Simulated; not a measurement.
# Ba4Cd2Sb4O2, a composed functional: a self-consistent calculation at fixed positions

Program: an electronic-structure code (development build), plane waves with its own PAW datasets. The cell is a crystal's, with a point defect. It was generated, and needn't be a real material.

## Input

Lengths are in Å, energies in eV and positions fractional. Keys for the starting density, mixing and convergence are left out.

```yaml
crystal:
  lattice:
    - [-0.020431, 4.981711, 0.014089]
    - [8.793115, -2.526609, -0.020057]
    - [-0.348131, 2.46651, -9.122947]
  atoms:
    - { symbol: Ba, position: [0.023196, 0.34623, 0.288543] }
    - { symbol: Ba, position: [0.945224, 0.661884, 0.719043] }
    - { symbol: Ba, position: [0.25139, 0.945085, 0.340683] }
    - { symbol: Ba, position: [0.67424, 0.037743, 0.63995] }
    - { symbol: Cd, position: [0.279548, 0.416954, 0.86945] }
    - { symbol: Cd, position: [0.745337, 0.605292, 0.118872] }
    - { symbol: Sb, position: [0.356868, 0.720498, 0.999844] }
    - { symbol: Sb, position: [0.662074, 0.284008, 0.01104] }
    - { symbol: Sb, position: [0.410505, 0.351637, 0.572989] }
    - { symbol: Sb, position: [0.626809, 0.656535, 0.437336] }
    - { symbol: O, position: [0.122435, 0.946315, 0.699288] }
    - { symbol: O, position: [0.855701, 0.049011, 0.303689] }
kpoints:
  mp_grid: { grid: [4, 2, 2], shift: [0.0, 0.0, 0.5] }
magnetization:
  spin_polarized: false
scf:
  occupations: { method: gaussian, width: 0.1988 }
  lower_state_search: "off"
hamiltonian:
  pseudopotentials: { kind: paw }
  xc: { exchange: r2scan, correlation: pbe }
basis:
  ecutwfc: 500
```

## Result

- Free energy: -67532.5673 eV per cell, -5627.7139 eV per atom (its zero depends on the PAW datasets)
- Energy extrapolated to zero smearing: -67532.5047 eV per cell
- Valence electrons: 152
- k-points at the start of the run: 8
- Spin: not polarised

Electrons near each atom are the smooth valence density's integral over a sphere (radii in Å: Ba 1.40, Cd 1.40, Sb 1.40, O 0.95). The spheres may overlap, only waves up to 11 Å⁻¹ are summed, and the values aren't ionic charges.

| Atom | Electrons |
|---|---|
| Ba 1 | 7.36 |
| Ba 2 | 7.40 |
| Ba 3 | 7.36 |
| Ba 4 | 7.35 |
| Cd 5 | 18.72 |
| Cd 6 | 18.69 |
| Sb 7 | 13.10 |
| Sb 8 | 13.04 |
| Sb 9 | 13.10 |
| Sb 10 | 13.10 |
| O 11 | 5.57 |
| O 12 | 5.56 |

Long-wave Fourier components of the smooth valence density, as its integral over the cell times exp(-iG·r), in electrons:

| h k l | d, Å | Re | Im |
|---|---|---|---|
| 0 0 1 | 9.130 | 11.7 | 0.37 |
| 0 1 0 | 8.777 | -34.5 | 3.98 |
| 0 1 -1 | 6.443 | -32.6 | 3.75 |
| 0 1 1 | 6.218 | -12.8 | -0.90 |
| 1 -1 1 | 4.650 | -21.6 | 3.95 |
| 1 0 0 | 4.643 | -18.8 | 4.28 |
| 1 -1 0 | 4.640 | 22.3 | -2.85 |
| 1 0 1 | 4.609 | 23.3 | -5.33 |
| 0 0 2 | 4.565 | 15.5 | -2.33 |
| 0 2 0 | 4.389 | -2.85 | 0.79 |
| 0 1 -2 | 4.110 | -24.1 | 2.29 |
| 0 2 -1 | 4.011 | 8.78 | -5.61 |
| 0 1 2 | 3.992 | -12.8 | 0.87 |
| 0 2 1 | 3.902 | -32.5 | 1.60 |

This state isn't known to be the ground state.
